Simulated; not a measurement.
# Ge2Rh2Cr2, PBE: a self-consistent calculation at fixed positions

Program: an electronic-structure code (development build), plane waves with its own PAW datasets. The cell is a known structure type with other elements put in, then strained and with its atoms displaced. It was generated, and needn't be a real material.

## Input

Lengths are in Å, energies in eV and positions fractional. Keys for the starting density, mixing and convergence are left out.

```yaml
crystal:
  lattice:
    - [4.260472, -0.02994, 0.010134]
    - [-2.156164, 3.68949, 0.011767]
    - [0.012742, 0.02444, 5.284351]
  atoms:
    - { symbol: Ge, position: [0.348394, 0.697707, 0.760123] }
    - { symbol: Ge, position: [0.646014, 0.342694, 0.236964] }
    - { symbol: Rh, position: [0.377619, 0.697153, 0.273982] }
    - { symbol: Rh, position: [0.630003, 0.337983, 0.740638] }
    - { symbol: Cr, position: [0.037579, 0.074284, 0.977722] }
    - { symbol: Cr, position: [0.972332, 0.012657, 0.490408] }
kpoints:
  mp_grid: { grid: [5, 5, 4], shift: [0.5, 0.0, 0.5] }
magnetization:
  spin_polarized: false
scf:
  occupations: { method: gaussian, width: 0.283 }
  lower_state_search: "off"
hamiltonian:
  pseudopotentials: { kind: paw }
  xc: pbe
basis:
  ecutwfc: 420
```

## Result

- Free energy: -28151.1513 eV per cell, -4691.8585 eV per atom (its zero depends on the PAW datasets)
- Energy extrapolated to zero smearing: -28150.9645 eV per cell
- Valence electrons: 90
- k-points at the start of the run: 50
- Spin: not polarised

Electrons near each atom are the smooth valence density's integral over a sphere (radii in Å: Ge 1.40, Rh 1.40, Cr 1.40). The spheres may overlap, only waves up to 11 Å⁻¹ are summed, and the values aren't ionic charges.

| Atom | Electrons |
|---|---|
| Ge 1 | 13.46 |
| Ge 2 | 13.43 |
| Rh 3 | 16.62 |
| Rh 4 | 16.63 |
| Cr 5 | 13.48 |
| Cr 6 | 13.45 |

Long-wave Fourier components of the smooth valence density, as its integral over the cell times exp(-iG·r), in electrons:

| h k l | d, Å | Re | Im |
|---|---|---|---|
| 0 0 1 | 5.284 | -1.35 | 1.13 |
| 1 -1 0 | 3.708 | 2.30 | 2.95 |
| 0 1 0 | 3.674 | 0.10 | -3.27 |
| 1 0 0 | 3.663 | -9.42 | -0.46 |
| 1 -1 -1 | 3.036 | -2.75 | -1.30 |
| 1 -1 1 | 3.035 | 3.18 | -1.38 |
| 0 1 1 | 3.030 | 1.77 | -3.93 |
| 1 0 1 | 3.023 | 1.29 | -1.74 |
| 0 1 -1 | 3.004 | -3.39 | -5.19 |
| 1 0 -1 | 2.998 | -0.19 | -4.32 |
| 0 0 2 | 2.642 | -19.7 | 4.81 |
| 0 1 2 | 2.155 | 22.0 | -2.24 |
| 1 -1 -2 | 2.152 | 30.7 | 3.11 |
| 1 0 2 | 2.152 | 37.0 | 1.33 |

This state isn't known to be the ground state.
